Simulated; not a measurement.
# NdAs, PBE: a self-consistent calculation at fixed positions

Program: an electronic-structure code (development build), plane waves with its own PAW datasets. The cell is a known structure type with other elements put in, at an estimated volume. It was generated, and needn't be a real material.

## Input

Lengths are in Å, energies in eV and positions fractional. Keys for the starting density, mixing and convergence are left out.

```yaml
crystal:
  lattice:
    - [0.0, 2.95385231, 2.95385231]
    - [2.95385231, 0.0, 2.95385231]
    - [2.95385231, 2.95385231, 0.0]
  atoms:
    - { symbol: Nd, position: [0.0, 0.0, 0.0], spin: 3.0 }
    - { symbol: As, position: [0.5, 0.5, 0.5] }
kpoints:
  mp_grid: { grid: [5, 5, 5], shift: [0.0, 0.0, 0.0] }
magnetization:
  spin_polarized: true
scf:
  occupations: { method: gaussian, width: 0.033 }
hamiltonian:
  pseudopotentials: { kind: paw }
  xc: pbe
basis:
  ecutwfc: 420
```

## Result

- Free energy: -12189.9044 eV per cell, -6094.9522 eV per atom (its zero depends on the PAW datasets)
- Energy extrapolated to zero smearing: -12189.9044 eV per cell
- Valence electrons: 29
- k-points at the start of the run: 63 (the crystal's symmetry wasn't imposed)
- Spin: collinear
- Total spin moment of the cell: about 3.0 μB

Electrons near each atom are the smooth valence density's integral over a sphere (radii in Å: Nd 1.40, As 1.40). The spheres may overlap, only waves up to 11 Å⁻¹ are summed, and the values aren't ionic charges. The spin moments are the program's own, from other spheres that don't overlap.

| Atom | Electrons | Spin moment, μB |
|---|---|---|
| Nd 1 | 11.55 | 3.02 |
| As 2 | 14.23 | -0.12 |

Long-wave Fourier components of the smooth valence density, as its integral over the cell times exp(-iG·r), in electrons:

| h k l | d, Å | Re | Im |
|---|---|---|---|
| 0 1 0 | 3.411 | -3.40 | 0.00 |
| 1 0 0 | 3.411 | -3.40 | 0.00 |
| 0 0 1 | 3.411 | -3.40 | 0.00 |
| 1 1 1 | 3.411 | -3.40 | 0.00 |
| 0 1 1 | 2.954 | 16.4 | 0.00 |
| 1 0 1 | 2.954 | 16.4 | 0.00 |
| 1 1 0 | 2.954 | 16.4 | 0.00 |
| 1 -1 0 | 2.089 | 11.0 | 0.00 |
| 0 1 -1 | 2.089 | 11.0 | 0.00 |
| 1 0 -1 | 2.089 | 11.0 | 0.00 |
| 1 2 1 | 2.089 | 11.0 | 0.00 |
| 2 1 1 | 2.089 | 11.0 | 0.00 |
| 1 1 2 | 2.089 | 11.0 | 0.00 |
| 0 2 1 | 1.781 | -3.96 | 0.00 |

This state isn't known to be the ground state. An open f shell has many self-consistent states, and a run often ends in a higher one.
